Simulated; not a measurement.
# OC4H8, r2SCAN: a self-consistent calculation at fixed positions

Program: an electronic-structure code (development build), plane waves with its own PAW datasets. The system is an isolated atom, molecule or cluster in a periodic box.

## Input

Lengths are in Å, energies in eV and positions fractional. Keys for the starting density, mixing and convergence are left out.

```yaml
crystal:
  lattice:
    - [11.155979, 0.0, 0.0]
    - [0.0, 11.232112, 0.0]
    - [0.0, 0.0, 10.840076]
  atoms:
    - { symbol: O, position: [0.544483424, 0.644676408, 0.618804497] }
    - { symbol: C, position: [0.493569966, 0.590325837, 0.515075943] }
    - { symbol: C, position: [0.382764569, 0.610160208, 0.484971969] }
    - { symbol: C, position: [0.573068104, 0.507868654, 0.434149001] }
    - { symbol: C, position: [0.52325959, 0.381919082, 0.434536953] }
    - { symbol: H, position: [0.594706192, 0.584498605, 0.656304425] }
    - { symbol: H, position: [0.34803112, 0.570792346, 0.398734648] }
    - { symbol: H, position: [0.333963199, 0.668300463, 0.535721487] }
    - { symbol: H, position: [0.577771578, 0.542521585, 0.343695575] }
    - { symbol: H, position: [0.666036801, 0.509273559, 0.474547208] }
    - { symbol: H, position: [0.548773193, 0.339144429, 0.52284348] }
    - { symbol: H, position: [0.429285703, 0.391934881, 0.426505605] }
    - { symbol: H, position: [0.561756031, 0.331699537, 0.363432119] }
kpoints:
  mp_grid: { grid: [1, 1, 1], shift: [0.0, 0.0, 0.0] }
magnetization:
  spin_polarized: false
scf:
  occupations: { method: fermi_dirac }
  lower_state_search: "off"
hamiltonian:
  pseudopotentials: { kind: paw }
  xc: r2scan
basis:
  ecutwfc: 500
```

## Result

- Free energy: -1702.4984 eV per cell, -130.9614 eV per atom (its zero depends on the PAW datasets)
- Energy extrapolated to zero smearing: -1702.4984 eV per cell
- Valence electrons: 30
- k-points at the start of the run: 1
- Spin: not polarised

Electrons near each atom are the smooth valence density's integral over a sphere (radii in Å: O 0.95, C 1.06, H 0.66). The spheres may overlap, only waves up to 11 Å⁻¹ are summed, and the values aren't ionic charges.

| Atom | Electrons |
|---|---|
| O 1 | 5.99 |
| C 2 | 4.86 |
| C 3 | 4.77 |
| C 4 | 4.65 |
| C 5 | 4.72 |
| H 6 | 1.06 |
| H 7 | 0.85 |
| H 8 | 0.97 |
| H 9 | 0.93 |
| H 10 | 0.85 |
| H 11 | 0.86 |
| H 12 | 0.92 |
| H 13 | 0.94 |

Long-wave Fourier components of the smooth valence density, as its integral over the cell times exp(-iG·r), in electrons:

| h k l | d, Å | Re | Im |
|---|---|---|---|
| 0 1 0 | 11.232 | -22.2 | 6.64 |
| 1 0 0 | 11.156 | -25.5 | 1.48 |
| 0 0 1 | 10.840 | -25.2 | -0.61 |
| 1 1 0 | 7.915 | 20.3 | -6.55 |
| 1 -1 0 | 7.915 | 17.2 | 3.66 |
| 0 1 1 | 7.800 | 13.9 | -3.87 |
| 0 1 -1 | 7.800 | 23.7 | -6.72 |
| 1 0 1 | 7.774 | 20.8 | -0.39 |
| 1 0 -1 | 7.774 | 21.8 | -0.75 |
| 1 1 1 | 6.393 | -12.8 | 2.46 |
| 1 1 -1 | 6.393 | -22.3 | 6.98 |
| 1 -1 1 | 6.393 | -18.5 | -2.81 |
| 1 -1 -1 | 6.393 | -9.51 | -3.54 |
| 0 2 0 | 5.616 | 5.69 | -8.97 |

This state isn't known to be the ground state.
